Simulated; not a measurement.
# Sn8Pt2, a composed functional: a self-consistent calculation at fixed positions

Program: an electronic-structure code (development build), plane waves with its own PAW datasets. The cell matches entry 1522862 of the Crystallography Open Database, at 0.975 times its volume per atom.

## Input

Lengths are in Å, energies in eV and positions fractional. Keys for the starting density, mixing and convergence are left out.

```yaml
crystal:
  lattice:
    - [-6.34394282, 0.0, 0.0]
    - [0.0, -3.18635115, 5.64330258]
    - [0.0, 3.18635115, 5.64330258]
  atoms:
    - { symbol: Sn, position: [0.827, 0.798, 0.452] }
    - { symbol: Sn, position: [0.173, 0.452, 0.798] }
    - { symbol: Sn, position: [0.673, 0.298, 0.952] }
    - { symbol: Sn, position: [0.327, 0.952, 0.298] }
    - { symbol: Pt, position: [0.0, 0.0, 0.0] }
    - { symbol: Pt, position: [0.5, 0.5, 0.5] }
    - { symbol: Sn, position: [0.673, 0.702, 0.048] }
    - { symbol: Sn, position: [0.327, 0.048, 0.702] }
    - { symbol: Sn, position: [0.827, 0.202, 0.548] }
    - { symbol: Sn, position: [0.173, 0.548, 0.202] }
kpoints:
  mp_grid: { grid: [3, 3, 3], shift: [0.0, 0.0, 0.0] }
magnetization:
  spin_polarized: false
scf:
  occupations: { method: tetrahedron }
  lower_state_search: "off"
hamiltonian:
  pseudopotentials: { kind: paw }
  xc: { exchange: { rpbe: 0.58, slater: 0.42 }, correlation: lyp }
basis:
  ecutwfc: 420
```

## Result

- Free energy: -72250.8954 eV per cell, -7225.0895 eV per atom (its zero depends on the PAW datasets)
- Valence electrons: 148
- k-points at the start of the run: 8
- Spin: not polarised

Electrons near each atom are the smooth valence density's integral over a sphere (radii in Å: Sn 1.40, Pt 1.40). The spheres may overlap, only waves up to 11 Å⁻¹ are summed, and the values aren't ionic charges.

| Atom | Electrons |
|---|---|
| Sn 1 | 12.31 |
| Sn 2 | 12.31 |
| Sn 3 | 12.31 |
| Sn 4 | 12.31 |
| Pt 5 | 17.20 |
| Pt 6 | 17.20 |
| Sn 7 | 12.31 |
| Sn 8 | 12.31 |
| Sn 9 | 12.31 |
| Sn 10 | 12.31 |

Long-wave Fourier components of the smooth valence density, as its integral over the cell times exp(-iG·r), in electrons:

| h k l | d, Å | Re | Im |
|---|---|---|---|
| 0 1 1 | 5.643 | 30.9 | 0.00 |
| 1 0 1 | 4.177 | 14.9 | 0.00 |
| 1 0 -1 | 4.177 | 14.9 | 0.00 |
| 1 1 0 | 4.177 | 14.9 | 0.00 |
| 1 -1 0 | 4.177 | 14.9 | 0.00 |
| 0 1 -1 | 3.186 | -15.8 | 0.00 |
| 2 0 0 | 3.172 | -15.8 | 0.00 |
| 1 1 2 | 2.885 | 30.6 | 0.00 |
| 1 2 1 | 2.885 | 30.6 | 0.00 |
| 1 -2 -1 | 2.885 | 30.6 | 0.00 |
| 1 -1 -2 | 2.885 | 30.6 | 0.00 |
| 0 2 2 | 2.822 | -41.2 | 0.00 |
| 0 0 2 | 2.775 | 20.1 | 0.00 |
| 0 2 0 | 2.775 | 20.1 | 0.00 |

This state isn't known to be the ground state.
